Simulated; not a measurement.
# SrF10Zr2Pd, r2SCAN: a self-consistent calculation at fixed positions

Program: an electronic-structure code (development build), plane waves with its own PAW datasets. The cell is a crystal's, with a point defect. It was generated, and needn't be a real material.

## Input

Lengths are in Å, energies in eV and positions fractional. Keys for the starting density, mixing and convergence are left out.

```yaml
crystal:
  lattice:
    - [5.695918, -2.141517, 5.018868]
    - [-0.892502, 5.677151, -0.082043]
    - [-2.138152, -1.999091, 5.051154]
  atoms:
    - { symbol: Sr, position: [0.994787, 0.984198, 0.994397] }
    - { symbol: F, position: [0.347977, 0.729482, 0.236459] }
    - { symbol: F, position: [0.662872, 0.26375, 0.74201] }
    - { symbol: F, position: [0.500655, 0.49083, 0.509739] }
    - { symbol: F, position: [0.700574, 0.201466, 0.221282] }
    - { symbol: F, position: [0.298948, 0.791027, 0.776025] }
    - { symbol: Zr, position: [0.228592, 0.4945, 0.498821] }
    - { symbol: Zr, position: [0.767612, 0.515181, 0.512584] }
    - { symbol: Pd, position: [0.519146, 0.998551, 0.985153] }
    - { symbol: F, position: [0.003866, 0.333895, 0.324038] }
    - { symbol: F, position: [0.008528, 0.674881, 0.653327] }
    - { symbol: F, position: [0.702282, 0.780218, 0.777295] }
    - { symbol: F, position: [0.106006, 0.27285, 0.743518] }
    - { symbol: F, position: [0.907596, 0.744068, 0.257378] }
kpoints:
  mp_grid: { grid: [3, 4, 4], shift: [0.5, 0.5, 0.5] }
magnetization:
  spin_polarized: false
scf:
  occupations: { method: gaussian, width: 0.0339 }
  lower_state_search: "off"
hamiltonian:
  pseudopotentials: { kind: paw }
  xc: r2scan
basis:
  ecutwfc: 500
```

## Result

- Free energy: -27045.2283 eV per cell, -1931.8020 eV per atom (its zero depends on the PAW datasets)
- Energy extrapolated to zero smearing: -27045.2283 eV per cell
- Valence electrons: 122
- k-points at the start of the run: 24
- Spin: not polarised

Electrons near each atom are the smooth valence density's integral over a sphere (radii in Å: Sr 1.40, F 0.96, Zr 1.40, Pd 1.40). The spheres may overlap, only waves up to 11 Å⁻¹ are summed, and the values aren't ionic charges.

| Atom | Electrons |
|---|---|
| Sr 1 | 8.23 |
| F 2 | 6.75 |
| F 3 | 6.78 |
| F 4 | 6.78 |
| F 5 | 6.76 |
| F 6 | 6.75 |
| Zr 7 | 10.29 |
| Zr 8 | 10.53 |
| Pd 9 | 17.31 |
| F 10 | 6.81 |
| F 11 | 6.84 |
| F 12 | 6.84 |
| F 13 | 6.83 |
| F 14 | 6.83 |

Long-wave Fourier components of the smooth valence density, as its integral over the cell times exp(-iG·r), in electrons:

| h k l | d, Å | Re | Im |
|---|---|---|---|
| 1 0 0 | 6.929 | -1.70 | 7.90 |
| 0 0 1 | 5.322 | -5.15 | 8.60 |
| 0 1 0 | 5.215 | -5.39 | 7.60 |
| 1 0 1 | 5.011 | -9.79 | -1.09 |
| 1 -1 0 | 4.988 | -19.7 | 4.96 |
| 1 -1 1 | 4.620 | -7.89 | 7.94 |
| 0 1 -1 | 4.092 | 48.0 | 0.07 |
| 1 0 -1 | 3.716 | -12.8 | 5.80 |
| 1 1 0 | 3.652 | -2.88 | 3.25 |
| 2 -1 1 | 3.636 | 6.16 | -5.94 |
| 2 0 0 | 3.465 | 7.21 | -7.20 |
| 0 1 1 | 3.442 | 38.2 | 2.84 |
| 2 -1 0 | 3.424 | 40.5 | 0.84 |
| 2 0 1 | 3.410 | 34.8 | -7.31 |

This state isn't known to be the ground state.
